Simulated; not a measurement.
# Au16Lu16, r2SCAN: a self-consistent calculation at fixed positions

Program: an electronic-structure code (development build), plane waves with its own PAW datasets. The cell is disordered. It was generated, and needn't be a real material.

## Input

Lengths are in Å, energies in eV and positions fractional. Keys for the starting density, mixing and convergence are left out.

```yaml
crystal:
  lattice:
    - [9.867939, -0.122466, 0.97561]
    - [-2.096323, 9.017531, 1.285474]
    - [2.134585, 1.966711, 9.359105]
  atoms:
    - { symbol: Au, position: [0.686786, 0.528417, 0.667105] }
    - { symbol: Au, position: [0.535885, 0.749684, 0.081833] }
    - { symbol: Au, position: [0.075625, 0.296938, 0.934267] }
    - { symbol: Au, position: [0.044076, 0.120599, 0.320357] }
    - { symbol: Au, position: [0.90942, 0.592591, 0.42172] }
    - { symbol: Au, position: [0.485622, 0.841777, 0.693541] }
    - { symbol: Au, position: [0.799415, 0.796367, 0.885467] }
    - { symbol: Au, position: [0.374818, 0.872539, 0.95553] }
    - { symbol: Au, position: [0.204208, 0.293656, 0.512055] }
    - { symbol: Au, position: [0.053402, 0.851359, 0.91491] }
    - { symbol: Au, position: [0.430627, 0.333456, 0.976299] }
    - { symbol: Au, position: [0.89478, 0.019794, 0.992612] }
    - { symbol: Au, position: [0.106552, 0.713632, 0.15052] }
    - { symbol: Au, position: [0.191865, 0.556618, 0.55172] }
    - { symbol: Au, position: [0.560063, 0.637915, 0.865261] }
    - { symbol: Au, position: [0.474845, 0.637545, 0.373478] }
    - { symbol: Lu, position: [0.857473, 0.298455, 0.21158] }
    - { symbol: Lu, position: [0.580466, 0.187603, 0.777262] }
    - { symbol: Lu, position: [0.18475, 0.053203, 0.04908] }
    - { symbol: Lu, position: [0.445901, 0.062073, 0.45465] }
    - { symbol: Lu, position: [0.783544, 0.891467, 0.332829] }
    - { symbol: Lu, position: [0.925275, 0.280336, 0.727295] }
    - { symbol: Lu, position: [0.471259, 0.397106, 0.237902] }
    - { symbol: Lu, position: [0.380138, 0.43495, 0.693362] }
    - { symbol: Lu, position: [0.788622, 0.62391, 0.18581] }
    - { symbol: Lu, position: [0.794551, 0.013392, 0.613334] }
    - { symbol: Lu, position: [0.181378, 0.632979, 0.821945] }
    - { symbol: Lu, position: [0.25864, 0.856817, 0.318323] }
    - { symbol: Lu, position: [0.742874, 0.428801, 0.945121] }
    - { symbol: Lu, position: [0.207749, 0.451536, 0.135803] }
    - { symbol: Lu, position: [0.605753, 0.052439, 0.119365] }
    - { symbol: Lu, position: [0.976418, 0.720732, 0.638888] }
kpoints:
  mp_grid: { grid: [2, 2, 2], shift: [0.5, 0.0, 0.5] }
magnetization:
  spin_polarized: false
scf:
  occupations: { method: fermi_dirac }
  lower_state_search: "off"
hamiltonian:
  pseudopotentials: { kind: paw }
  xc: r2scan
basis:
  ecutwfc: 500
```

## Result

- Free energy: -446521.4120 eV per cell, -13953.7941 eV per atom (its zero depends on the PAW datasets)
- Energy extrapolated to zero smearing: -446521.0310 eV per cell
- Valence electrons: 704
- k-points at the start of the run: 4
- Spin: not polarised

Electrons near each atom are the smooth valence density's integral over a sphere (radii in Å: Au 1.40, Lu 1.40). The spheres may overlap, only waves up to 11 Å⁻¹ are summed, and the values aren't ionic charges.

| Atom | Electrons |
|---|---|
| Au 1 | 18.10 |
| Au 2 | 18.15 |
| Au 3 | 18.06 |
| Au 4 | 17.91 |
| Au 5 | 18.02 |
| Au 6 | 18.04 |
| Au 7 | 18.17 |
| Au 8 | 18.09 |
| Au 9 | 17.87 |
| Au 10 | 18.12 |
| Au 11 | 18.09 |
| Au 12 | 18.10 |
| Au 13 | 18.20 |
| Au 14 | 18.08 |
| Au 15 | 18.19 |
| Au 16 | 18.00 |
| Lu 17 | 22.80 |
| Lu 18 | 22.87 |
| Lu 19 | 22.90 |
| Lu 20 | 22.75 |
| Lu 21 | 22.74 |
| Lu 22 | 22.90 |
| Lu 23 | 22.92 |
| Lu 24 | 22.83 |
| Lu 25 | 22.89 |
| Lu 26 | 22.85 |
| Lu 27 | 22.89 |
| Lu 28 | 22.85 |
| Lu 29 | 22.97 |
| Lu 30 | 22.84 |
| Lu 31 | 22.88 |
| Lu 32 | 22.88 |

Long-wave Fourier components of the smooth valence density, as its integral over the cell times exp(-iG·r), in electrons:

| h k l | d, Å | Re | Im |
|---|---|---|---|
| 1 0 0 | 8.887 | 2.29 | 9.40 |
| 0 0 1 | 8.655 | 69.6 | 2.18 |
| 0 1 0 | 8.463 | -27.5 | 32.4 |
| 1 0 1 | 7.965 | -19.0 | 2.09 |
| 0 1 1 | 7.631 | 8.71 | -34.0 |
| 1 -1 0 | 7.516 | 9.60 | 20.0 |
| 1 1 1 | 5.923 | 5.37 | -23.2 |
| 1 -1 1 | 5.685 | -2.56 | -30.4 |
| 1 -1 -1 | 5.665 | 22.1 | -2.78 |
| 1 1 0 | 5.304 | 4.45 | 29.4 |
| 1 0 -1 | 5.252 | 12.1 | 10.8 |
| 0 1 -1 | 5.168 | 0.77 | 19.9 |
| 2 0 1 | 4.795 | 5.81 | -28.9 |
| 1 0 2 | 4.685 | 21.3 | -54.1 |

This state isn't known to be the ground state.
